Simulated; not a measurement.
# Sr2Cu2O6, r2SCAN +U: a self-consistent calculation at fixed positions

Program: an electronic-structure code (development build), plane waves with its own PAW datasets. The cell is a known structure type with other elements put in, at an estimated volume. It was generated, and needn't be a real material.

## Input

Lengths are in Å, energies in eV and positions fractional. Keys for the starting density, mixing and convergence are left out.

```yaml
crystal:
  lattice:
    - [3.82124384, 0.0, 0.0]
    - [0.0, 7.64248767, 0.0]
    - [0.0, 0.0, 3.82124384]
  atoms:
    - { symbol: Sr, position: [0.0, 0.0, 0.0] }
    - { symbol: Sr, position: [0.0, 0.5, 0.0] }
    - { symbol: Cu, position: [0.5, 0.25, 0.5] }
    - { symbol: Cu, position: [0.5, 0.75, 0.5] }
    - { symbol: O, position: [0.0, 0.25, 0.5] }
    - { symbol: O, position: [0.0, 0.75, 0.5] }
    - { symbol: O, position: [0.5, 0.0, 0.5] }
    - { symbol: O, position: [0.5, 0.5, 0.5] }
    - { symbol: O, position: [0.5, 0.25, 0.0] }
    - { symbol: O, position: [0.5, 0.75, 0.0] }
kpoints:
  mp_grid: { grid: [5, 3, 5], shift: [0.0, 0.0, 0.0] }
magnetization:
  spin_polarized: true
scf:
  occupations: { method: fermi_dirac }
hamiltonian:
  pseudopotentials: { kind: paw }
  xc: r2scan
  hubbard:
    projectors: all-electron-ortho-atomic
    sites: [{ species: Cu, l: d, u_eff: 6.51 }]
basis:
  ecutwfc: 500
```

## Result

- Free energy: -23779.4353 eV per cell, -2377.9435 eV per atom (its zero depends on the PAW datasets)
- Energy extrapolated to zero smearing: -23779.3467 eV per cell
- Valence electrons: 94
- k-points at the start of the run: 12
- Spin: collinear
- Total spin moment of the cell: about 0.5 μB

Electrons near each atom are the smooth valence density's integral over a sphere (radii in Å: Sr 1.40, Cu 1.40, O 0.95). The spheres may overlap, only waves up to 11 Å⁻¹ are summed, and the values aren't ionic charges. The spin moments are the program's own, from other spheres that don't overlap.

| Atom | Electrons | Spin moment, μB |
|---|---|---|
| Sr 1 | 8.09 | 0.00 |
| Sr 2 | 8.09 | 0.00 |
| Cu 3 | 19.82 | 0.06 |
| Cu 4 | 19.82 | 0.06 |
| O 5 | 5.61 | 0.05 |
| O 6 | 5.61 | 0.05 |
| O 7 | 5.61 | 0.09 |
| O 8 | 5.61 | 0.09 |
| O 9 | 5.61 | 0.05 |
| O 10 | 5.61 | 0.05 |

Long-wave Fourier components of the smooth valence density, as its integral over the cell times exp(-iG·r), in electrons:

| h k l | d, Å | Re | Im |
|---|---|---|---|
| 0 0 1 | 3.821 | -29.6 | 0.00 |
| 1 0 0 | 3.821 | -29.6 | 0.00 |
| 0 2 0 | 3.821 | -29.6 | 0.00 |
| 1 0 1 | 2.702 | 27.1 | 0.00 |
| 1 0 -1 | 2.702 | 27.1 | 0.00 |
| 0 2 1 | 2.702 | 27.1 | 0.00 |
| 0 2 -1 | 2.702 | 27.1 | 0.00 |
| 1 2 0 | 2.702 | 27.1 | 0.00 |
| 1 -2 0 | 2.702 | 27.1 | 0.00 |
| 1 2 1 | 2.206 | 1.78 | 0.00 |
| 1 2 -1 | 2.206 | 1.78 | 0.00 |
| 1 -2 1 | 2.206 | 1.78 | 0.00 |
| 1 -2 -1 | 2.206 | 1.78 | 0.00 |
| 0 0 2 | 1.911 | 42.7 | 0.00 |

This state isn't known to be the ground state.
